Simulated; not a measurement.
# AlNb, r2SCAN: a self-consistent calculation at fixed positions

Program: an electronic-structure code (development build), plane waves with its own PAW datasets. The cell is a known structure type with other elements put in, then strained and with its atoms displaced. It was generated, and needn't be a real material.

## Input

Lengths are in Å, energies in eV and positions fractional. Keys for the starting density, mixing and convergence are left out.

```yaml
crystal:
  lattice:
    - [3.109473, -0.03092, 0.038113]
    - [-0.03092, 3.138991, 0.015477]
    - [0.038113, 0.015477, 3.115961]
  atoms:
    - { symbol: Al, position: [0.958631, 0.983018, 0.997815] }
    - { symbol: Nb, position: [0.502061, 0.502849, 0.493474] }
kpoints:
  mp_grid: { grid: [6, 6, 6], shift: [0.5, 0.0, 0.0] }
magnetization:
  spin_polarized: false
scf:
  occupations: { method: fermi_dirac, width: 0.0725 }
  lower_state_search: "off"
hamiltonian:
  pseudopotentials: { kind: paw }
  xc: r2scan
basis:
  ecutwfc: 500
```

## Result

- Free energy: -5103.9088 eV per cell, -2551.9544 eV per atom (its zero depends on the PAW datasets)
- Energy extrapolated to zero smearing: -5103.8934 eV per cell
- Valence electrons: 16
- k-points at the start of the run: 108
- Spin: not polarised

Electrons near each atom are the smooth valence density's integral over a sphere (radii in Å: Al 1.40, Nb 1.40). The spheres may overlap, only waves up to 11 Å⁻¹ are summed, and the values aren't ionic charges.

| Atom | Electrons |
|---|---|
| Al 1 | 2.63 |
| Nb 2 | 11.60 |

Long-wave Fourier components of the smooth valence density, as its integral over the cell times exp(-iG·r), in electrons:

| h k l | d, Å | Re | Im |
|---|---|---|---|
| 0 1 0 | 3.138 | -6.53 | 0.22 |
| 0 0 1 | 3.115 | -6.48 | -0.29 |
| 1 0 0 | 3.108 | -6.46 | 0.29 |
| 1 -1 0 | 2.231 | 4.43 | 0.02 |
| 1 0 1 | 2.228 | 4.42 | 0.12 |
| 0 1 1 | 2.222 | 4.42 | 0.10 |
| 0 1 -1 | 2.200 | 4.29 | -0.26 |
| 1 1 0 | 2.187 | 4.21 | -0.14 |
| 1 0 -1 | 2.174 | 4.15 | -0.23 |
| 1 -1 1 | 1.823 | -3.21 | -0.17 |
| 1 1 1 | 1.811 | -3.17 | -0.12 |
| 1 -1 -1 | 1.805 | -3.17 | 0.07 |
| 1 1 -1 | 1.770 | -3.05 | 0.11 |
| 0 2 0 | 1.569 | 2.06 | -0.10 |

This state isn't known to be the ground state.
